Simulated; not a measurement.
# P6Zn6Pr2, a composed functional: a self-consistent calculation at fixed positions

Program: an electronic-structure code (development build), plane waves with its own PAW datasets. The cell is strained, with displaced atoms. It was generated, and needn't be a real material.

## Input

Lengths are in Å, energies in eV and positions fractional. Keys for the starting density, mixing and convergence are left out.

```yaml
crystal:
  lattice:
    - [1.97479, 3.434074, -0.004103]
    - [-2.111185, 3.512822, -0.00014]
    - [-0.019572, -0.012095, 20.158275]
  atoms:
    - { symbol: P, position: [0.351273, 0.331169, 0.586828] }
    - { symbol: P, position: [0.639359, 0.627561, 0.088359] }
    - { symbol: P, position: [0.316868, 0.346874, 0.913408] }
    - { symbol: P, position: [0.629405, 0.6768, 0.407893] }
    - { symbol: Zn, position: [0.352927, 0.31147, 0.128835] }
    - { symbol: Zn, position: [0.676296, 0.691266, 0.639452] }
    - { symbol: Zn, position: [0.279901, 0.36521, 0.371529] }
    - { symbol: Zn, position: [0.641855, 0.65457, 0.872126] }
    - { symbol: Zn, position: [0.328712, 0.322384, 0.75261] }
    - { symbol: Zn, position: [0.640466, 0.65244, 0.251788] }
    - { symbol: P, position: [0.319377, 0.380093, 0.25372] }
    - { symbol: P, position: [0.722673, 0.679873, 0.745501] }
    - { symbol: Pr, position: [0.049944, 0.985434, 0.997847] }
    - { symbol: Pr, position: [0.008453, 0.028244, 0.499213] }
kpoints:
  mp_grid: { grid: [5, 5, 1], shift: [0.0, 0.5, 0.5] }
magnetization:
  spin_polarized: false
scf:
  occupations: { method: cold, width: 0.0393 }
  lower_state_search: "off"
hamiltonian:
  pseudopotentials: { kind: paw }
  xc:
    exchange: { pbe: { weight: 1.0, kappa: 1.298, mu: 0.1484 } }
    correlation: { pbe: { weight: 1.0, beta: 0.083 } }
basis:
  ecutwfc: 420
```

## Result

- Free energy: -37882.2192 eV per cell, -2705.8728 eV per atom (its zero depends on the PAW datasets)
- Energy extrapolated to zero smearing: -37882.2201 eV per cell
- Valence electrons: 128
- k-points at the start of the run: 13
- Spin: not polarised

Electrons near each atom are the smooth valence density's integral over a sphere (radii in Å: P 1.39, Zn 1.40, Pr 1.40). The spheres may overlap, only waves up to 11 Å⁻¹ are summed, and the values aren't ionic charges.

| Atom | Electrons |
|---|---|
| P 1 | 4.52 |
| P 2 | 4.61 |
| P 3 | 4.62 |
| P 4 | 4.58 |
| Zn 5 | 11.27 |
| Zn 6 | 11.39 |
| Zn 7 | 11.37 |
| Zn 8 | 11.22 |
| Zn 9 | 11.43 |
| Zn 10 | 11.49 |
| P 11 | 4.82 |
| P 12 | 4.92 |
| Pr 13 | 10.46 |
| Pr 14 | 10.42 |

Long-wave Fourier components of the smooth valence density, as its integral over the cell times exp(-iG·r), in electrons:

| h k l | d, Å | Re | Im |
|---|---|---|---|
| 0 0 1 | 20.158 | 0.49 | 0.41 |
| 0 0 2 | 10.079 | -3.91 | 1.28 |
| 0 0 3 | 6.719 | 2.14 | -1.32 |
| 0 0 4 | 5.040 | -2.73 | 2.44 |
| 0 0 5 | 4.032 | -3.35 | -0.50 |
| 0 1 0 | 3.581 | -21.9 | -0.21 |
| 0 1 1 | 3.527 | -7.22 | 2.88 |
| 0 1 -1 | 3.526 | 6.75 | -2.71 |
| 1 1 0 | 3.471 | -19.3 | -4.36 |
| 1 0 0 | 3.462 | -20.7 | -4.74 |
| 1 1 -1 | 3.422 | -2.06 | 2.40 |
| 1 1 1 | 3.420 | 8.12 | -5.05 |
| 1 0 -1 | 3.413 | 4.64 | -1.71 |
| 1 0 1 | 3.410 | -12.1 | -0.66 |

This state isn't known to be the ground state.
